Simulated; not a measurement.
# Au2NdSi2, PBE: a self-consistent calculation at fixed positions

Program: an electronic-structure code (development build), plane waves with its own PAW datasets. The cell is a crystal's, with a point defect. It was generated, and needn't be a real material.

## Input

Lengths are in Å, energies in eV and positions fractional. Keys for the starting density, mixing and convergence are left out.

```yaml
crystal:
  lattice:
    - [0.02334, 4.303083, 0.183111]
    - [4.268823, 0.02334, -0.030306]
    - [2.182088, 1.94566, -5.099069]
  atoms:
    - { symbol: Au, position: [0.754367, 0.238342, 0.50602] }
    - { symbol: Nd, position: [0.24758, 0.717125, 0.50694] }
    - { symbol: Si, position: [0.402685, 0.364228, 0.227182] }
    - { symbol: Si, position: [0.590165, 0.619757, 0.799796] }
    - { symbol: Au, position: [0.016242, 0.989745, 0.987918] }
kpoints:
  mp_grid: { grid: [5, 5, 4], shift: [0.0, 0.5, 0.0] }
magnetization:
  spin_polarized: false
scf:
  occupations: { method: fermi_dirac }
  lower_state_search: "off"
hamiltonian:
  pseudopotentials: { kind: paw }
  xc: pbe
basis:
  ecutwfc: 420
```

## Result

- Free energy: -34898.9216 eV per cell, -6979.7843 eV per atom (its zero depends on the PAW datasets)
- Energy extrapolated to zero smearing: -34898.6943 eV per cell
- Valence electrons: 60
- k-points at the start of the run: 51
- Spin: not polarised

Electrons near each atom are the smooth valence density's integral over a sphere (radii in Å: Au 1.40, Nd 1.40, Si 1.40). The spheres may overlap, only waves up to 11 Å⁻¹ are summed, and the values aren't ionic charges.

| Atom | Electrons |
|---|---|
| Au 1 | 18.05 |
| Nd 2 | 11.94 |
| Si 3 | 3.70 |
| Si 4 | 3.64 |
| Au 5 | 17.68 |

Long-wave Fourier components of the smooth valence density, as its integral over the cell times exp(-iG·r), in electrons:

| h k l | d, Å | Re | Im |
|---|---|---|---|
| 0 0 1 | 5.161 | -9.33 | 2.17 |
| 1 0 0 | 4.087 | 11.5 | 3.84 |
| 0 1 1 | 3.965 | 11.7 | 7.64 |
| 0 1 0 | 3.924 | 10.7 | -4.82 |
| 1 0 1 | 3.849 | 10.7 | -5.60 |
| 1 1 1 | 3.044 | -4.23 | -0.80 |
| 1 -1 0 | 3.009 | -4.33 | 0.42 |
| 1 0 -1 | 2.803 | 11.3 | -6.87 |
| 0 1 2 | 2.698 | 10.2 | -2.73 |
| 1 -1 -1 | 2.682 | 26.7 | -3.98 |
| 1 1 0 | 2.681 | 26.6 | 1.31 |
| 0 1 -1 | 2.660 | 11.5 | 4.96 |
| 0 0 2 | 2.581 | 24.2 | 0.50 |
| 1 0 2 | 2.580 | 11.4 | 5.23 |

This state isn't known to be the ground state.
